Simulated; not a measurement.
# Ir2V2, LDA: a self-consistent calculation at fixed positions

Program: an electronic-structure code (development build), plane waves with its own PAW datasets. The cell is strained, with displaced atoms. It was generated, and needn't be a real material.

## Input

Lengths are in Å, energies in eV and positions fractional. Keys for the starting density, mixing and convergence are left out.

```yaml
crystal:
  lattice:
    - [3.967344, 0.01992, -0.043145]
    - [0.01992, 3.945372, 0.122505]
    - [-0.040215, 0.114186, 3.662778]
  atoms:
    - { symbol: Ir, position: [0.480836, 0.502889, 0.006508] }
    - { symbol: Ir, position: [0.020558, 0.993709, 0.99029] }
    - { symbol: V, position: [0.995772, 0.492059, 0.52035] }
    - { symbol: V, position: [0.525759, 0.992064, 0.503019] }
kpoints:
  mp_grid: { grid: [5, 5, 5], shift: [0.5, 0.0, 0.0] }
magnetization:
  spin_polarized: false
scf:
  occupations: { method: fermi_dirac }
  lower_state_search: "off"
hamiltonian:
  pseudopotentials: { kind: paw }
  xc: lda
basis:
  ecutwfc: 420
```

## Result

- Free energy: -29049.1823 eV per cell, -7262.2956 eV per atom (its zero depends on the PAW datasets)
- Energy extrapolated to zero smearing: -29049.1042 eV per cell
- Valence electrons: 60
- k-points at the start of the run: 63
- Spin: not polarised

Electrons near each atom are the smooth valence density's integral over a sphere (radii in Å: Ir 1.40, V 1.40). The spheres may overlap, only waves up to 11 Å⁻¹ are summed, and the values aren't ionic charges.

| Atom | Electrons |
|---|---|
| Ir 1 | 16.15 |
| Ir 2 | 16.16 |
| V 3 | 12.46 |
| V 4 | 12.44 |

Long-wave Fourier components of the smooth valence density, as its integral over the cell times exp(-iG·r), in electrons:

| h k l | d, Å | Re | Im |
|---|---|---|---|
| 1 0 0 | 3.966 | 0.11 | -1.22 |
| 0 1 0 | 3.939 | -0.01 | 0.71 |
| 0 0 1 | 3.657 | 4.54 | 1.64 |
| 1 1 0 | 2.811 | 2.74 | 0.40 |
| 1 -1 0 | 2.780 | 2.64 | 1.58 |
| 0 1 1 | 2.768 | -0.05 | 0.60 |
| 1 0 -1 | 2.719 | -0.03 | -5.44 |
| 1 0 1 | 2.659 | -0.08 | -1.87 |
| 0 1 -1 | 2.600 | -0.10 | 0.43 |
| 1 -1 -1 | 2.279 | 26.6 | -0.92 |
| 1 1 1 | 2.260 | 26.7 | -0.95 |
| 1 1 -1 | 2.198 | 25.5 | 0.64 |
| 1 -1 1 | 2.152 | 24.7 | -2.38 |
| 2 0 0 | 1.983 | 21.6 | -1.57 |

This state isn't known to be the ground state.
